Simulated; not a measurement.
# ZnSnNa2S4, r2SCAN: a self-consistent calculation at fixed positions

Program: an electronic-structure code (development build), plane waves with its own PAW datasets. The cell is a known structure type with other elements put in, then strained and with its atoms displaced. It was generated, and needn't be a real material.

## Input

Lengths are in Å, energies in eV and positions fractional. Keys for the starting density, mixing and convergence are left out.

```yaml
crystal:
  lattice:
    - [4.813372, 4.698491, 0.040876]
    - [4.556787, -4.445692, -0.0414]
    - [4.692511, 0.085758, -4.695717]
  atoms:
    - { symbol: Zn, position: [0.030607, 0.041668, 0.466584] }
    - { symbol: Sn, position: [0.270021, 0.706167, 0.999766] }
    - { symbol: Na, position: [0.823868, 0.17323, 0.99402] }
    - { symbol: Na, position: [0.529392, 0.470582, 0.509629] }
    - { symbol: S, position: [0.597237, 0.868409, 0.955685] }
    - { symbol: S, position: [0.13218, 0.361664, 0.077673] }
    - { symbol: S, position: [0.35455, 0.009145, 0.555631] }
    - { symbol: S, position: [0.951554, 0.678139, 0.40499] }
kpoints:
  mp_grid: { grid: [4, 4, 4], shift: [0.5, 0.0, 0.0] }
magnetization:
  spin_polarized: false
scf:
  occupations: { method: fermi_dirac }
  lower_state_search: "off"
hamiltonian:
  pseudopotentials: { kind: paw }
  xc: r2scan
basis:
  ecutwfc: 500
```

## Result

- Free energy: -15970.5181 eV per cell, -1996.3148 eV per atom (its zero depends on the PAW datasets)
- Energy extrapolated to zero smearing: -15970.5181 eV per cell
- Valence electrons: 68
- k-points at the start of the run: 32
- Spin: not polarised

Electrons near each atom are the smooth valence density's integral over a sphere (radii in Å: Zn 1.40, Sn 1.40, Na 1.40, S 1.32). The spheres may overlap, only waves up to 11 Å⁻¹ are summed, and the values aren't ionic charges.

| Atom | Electrons |
|---|---|
| Zn 1 | 11.30 |
| Sn 2 | 12.82 |
| Na 3 | 8.19 |
| Na 4 | 8.20 |
| S 5 | 5.42 |
| S 6 | 5.79 |
| S 7 | 5.40 |
| S 8 | 5.37 |

Long-wave Fourier components of the smooth valence density, as its integral over the cell times exp(-iG·r), in electrons:

| h k l | d, Å | Re | Im |
|---|---|---|---|
| 1 0 0 | 5.497 | 5.53 | -7.90 |
| 1 0 1 | 5.438 | -3.22 | -10.5 |
| 0 1 1 | 5.302 | -4.19 | 7.52 |
| 0 1 0 | 5.234 | 5.72 | 3.64 |
| 0 0 1 | 4.695 | 1.12 | -3.21 |
| 1 1 1 | 4.680 | 1.05 | 5.92 |
| 1 -1 0 | 4.566 | -0.30 | 8.82 |
| 2 0 1 | 3.362 | -29.2 | 0.56 |
| 1 1 2 | 3.318 | 21.0 | -0.47 |
| 1 1 0 | 3.311 | 19.8 | -3.32 |
| 1 -1 -1 | 3.303 | -24.9 | 23.8 |
| 1 -1 1 | 3.245 | -24.9 | 18.9 |
| 0 2 1 | 3.182 | -28.0 | 0.24 |
| 2 1 1 | 2.864 | 5.59 | 0.04 |

This state isn't known to be the ground state.
